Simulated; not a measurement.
# Ag2B2F4, revPBE: a self-consistent calculation at fixed positions

Program: an electronic-structure code (development build), plane waves with its own PAW datasets. The cell is a known structure type with other elements put in, at an estimated volume. It was generated, and needn't be a real material.

## Input

Lengths are in Å, energies in eV and positions fractional. Keys for the starting density, mixing and convergence are left out.

```yaml
crystal:
  lattice:
    - [0.0, 4.811501, 0.0]
    - [4.811501, 0.0, 0.0]
    - [2.40575, 2.40575, -4.369383]
  atoms:
    - { symbol: Ag, position: [0.0, 0.0, 0.0] }
    - { symbol: Ag, position: [0.75, 0.25, 0.5] }
    - { symbol: B, position: [0.5, 0.5, 0.0] }
    - { symbol: B, position: [0.25, 0.75, 0.5] }
    - { symbol: F, position: [0.375, 0.4133, 0.75] }
    - { symbol: F, position: [0.5867, 0.125, 0.25] }
    - { symbol: F, position: [0.875, 0.8367, 0.75] }
    - { symbol: F, position: [0.1633, 0.625, 0.25] }
kpoints:
  mp_grid: { grid: [4, 4, 4], shift: [0.0, 0.0, 0.5] }
magnetization:
  spin_polarized: false
scf:
  occupations: { method: gaussian, width: 0.2722 }
  lower_state_search: "off"
hamiltonian:
  pseudopotentials: { kind: paw }
  xc: revpbe
basis:
  ecutwfc: 420
```

## Result

- Free energy: -18732.4133 eV per cell, -2341.5517 eV per atom (its zero depends on the PAW datasets)
- Energy extrapolated to zero smearing: -18732.3952 eV per cell
- Valence electrons: 72
- k-points at the start of the run: 11
- Spin: not polarised

Electrons near each atom are the smooth valence density's integral over a sphere (radii in Å: Ag 1.40, B 1.15, F 0.96). The spheres may overlap, only waves up to 11 Å⁻¹ are summed, and the values aren't ionic charges.

| Atom | Electrons |
|---|---|
| Ag 1 | 18.18 |
| Ag 2 | 18.18 |
| B 3 | 2.19 |
| B 4 | 2.19 |
| F 5 | 6.72 |
| F 6 | 6.72 |
| F 7 | 6.72 |
| F 8 | 6.72 |

Long-wave Fourier components of the smooth valence density, as its integral over the cell times exp(-iG·r), in electrons:

| h k l | d, Å | Re | Im |
|---|---|---|---|
| 0 1 0 | 4.215 | 11.4 | -11.4 |
| 0 1 1 | 4.215 | 11.4 | 11.4 |
| 1 0 0 | 4.215 | 11.4 | 11.4 |
| 1 0 1 | 4.215 | 11.4 | -11.4 |
| 1 1 0 | 2.684 | 25.2 | 19.7 |
| 1 1 2 | 2.684 | 25.2 | -19.7 |
| 1 -1 1 | 2.684 | 25.2 | 19.7 |
| 1 -1 -1 | 2.684 | 25.2 | -19.7 |
| 0 1 -1 | 2.492 | 11.8 | 11.8 |
| 1 0 -1 | 2.492 | 11.8 | -11.8 |
| 0 1 2 | 2.492 | 11.8 | -11.8 |
| 1 0 2 | 2.492 | 11.8 | 11.8 |
| 0 2 1 | 2.406 | 4.78 | 0.00 |
| 2 0 1 | 2.406 | 4.78 | 0.00 |

This state isn't known to be the ground state.
